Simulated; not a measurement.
# OSnC3N2H10, r2SCAN: a self-consistent calculation at fixed positions

Program: an electronic-structure code (development build), plane waves with its own PAW datasets. The system is an isolated atom, molecule or cluster in a periodic box.

## Input

Lengths are in Å, energies in eV and positions fractional. Keys for the starting density, mixing and convergence are left out.

```yaml
crystal:
  lattice:
    - [16.397615, 0.0, 0.0]
    - [0.0, 13.613482, 0.0]
    - [0.0, 0.0, 15.635451]
  atoms:
    - { symbol: O, position: [0.497607051, 0.428388178, 0.397012005] }
    - { symbol: Sn, position: [0.613479674, 0.485599439, 0.41007401] }
    - { symbol: C, position: [0.442783735, 0.500632465, 0.423370725] }
    - { symbol: C, position: [0.356235968, 0.456829427, 0.415299091] }
    - { symbol: C, position: [0.628832629, 0.54949487, 0.532343862] }
    - { symbol: "N", position: [0.60346518, 0.507430515, 0.602932505] }
    - { symbol: "N", position: [0.565686757, 0.414013375, 0.605775641] }
    - { symbol: H, position: [0.629172394, 0.572152723, 0.332549135] }
    - { symbol: H, position: [0.682907814, 0.39456805, 0.395228843] }
    - { symbol: H, position: [0.451914617, 0.519756896, 0.487796904] }
    - { symbol: H, position: [0.447158427, 0.56631605, 0.383817769] }
    - { symbol: H, position: [0.338653975, 0.464216818, 0.35105903] }
    - { symbol: H, position: [0.317092186, 0.498231164, 0.455191152] }
    - { symbol: H, position: [0.357352327, 0.38194163, 0.434028353] }
    - { symbol: H, position: [0.654996753, 0.61805837, 0.537745384] }
    - { symbol: H, position: [0.55302383, 0.40137144, 0.667450865] }
    - { symbol: H, position: [0.510713749, 0.423975773, 0.574235658] }
kpoints:
  mp_grid: { grid: [1, 1, 1], shift: [0.0, 0.0, 0.0] }
magnetization:
  spin_polarized: false
scf:
  occupations: { method: fixed }
  lower_state_search: "off"
hamiltonian:
  pseudopotentials: { kind: paw }
  xc: r2scan
basis:
  ecutwfc: 500
```

## Result

- Free energy: -8288.5771 eV per cell, -487.5634 eV per atom (its zero depends on the PAW datasets)
- Valence electrons: 52
- k-points at the start of the run: 1
- Spin: not polarised

Electrons near each atom are the smooth valence density's integral over a sphere (radii in Å: O 0.95, Sn 1.40, C 1.06, N 1.02, H 0.66). The spheres may overlap, only waves up to 11 Å⁻¹ are summed, and the values aren't ionic charges.

| Atom | Electrons |
|---|---|
| O 1 | 5.85 |
| Sn 2 | 12.59 |
| C 3 | 4.89 |
| C 4 | 4.74 |
| C 5 | 4.59 |
| N 6 | 5.37 |
| N 7 | 5.50 |
| H 8 | 0.67 |
| H 9 | 0.67 |
| H 10 | 0.96 |
| H 11 | 0.90 |
| H 12 | 0.93 |
| H 13 | 0.92 |
| H 14 | 0.91 |
| H 15 | 0.95 |
| H 16 | 1.00 |
| H 17 | 0.93 |

Long-wave Fourier components of the smooth valence density, as its integral over the cell times exp(-iG·r), in electrons:

| h k l | d, Å | Re | Im |
|---|---|---|---|
| 1 0 0 | 16.398 | -40.5 | 11.9 |
| 0 0 1 | 15.636 | -42.4 | -10.1 |
| 0 1 0 | 13.614 | -47.8 | -6.91 |
| 1 0 1 | 11.316 | 31.0 | -2.37 |
| 1 0 -1 | 11.316 | 34.9 | -16.8 |
| 1 1 0 | 10.474 | 36.5 | -4.97 |
| 1 -1 0 | 10.474 | 37.8 | -16.9 |
| 0 1 1 | 10.267 | 37.8 | 14.9 |
| 0 1 -1 | 10.267 | 40.4 | -4.34 |
| 1 1 1 | 8.702 | -27.3 | -2.11 |
| 1 1 -1 | 8.702 | -31.9 | 10.6 |
| 1 -1 1 | 8.702 | -30.0 | 5.82 |
| 1 -1 -1 | 8.702 | -32.0 | 21.0 |
| 2 0 0 | 8.199 | 14.7 | -17.9 |

This state isn't known to be the ground state.
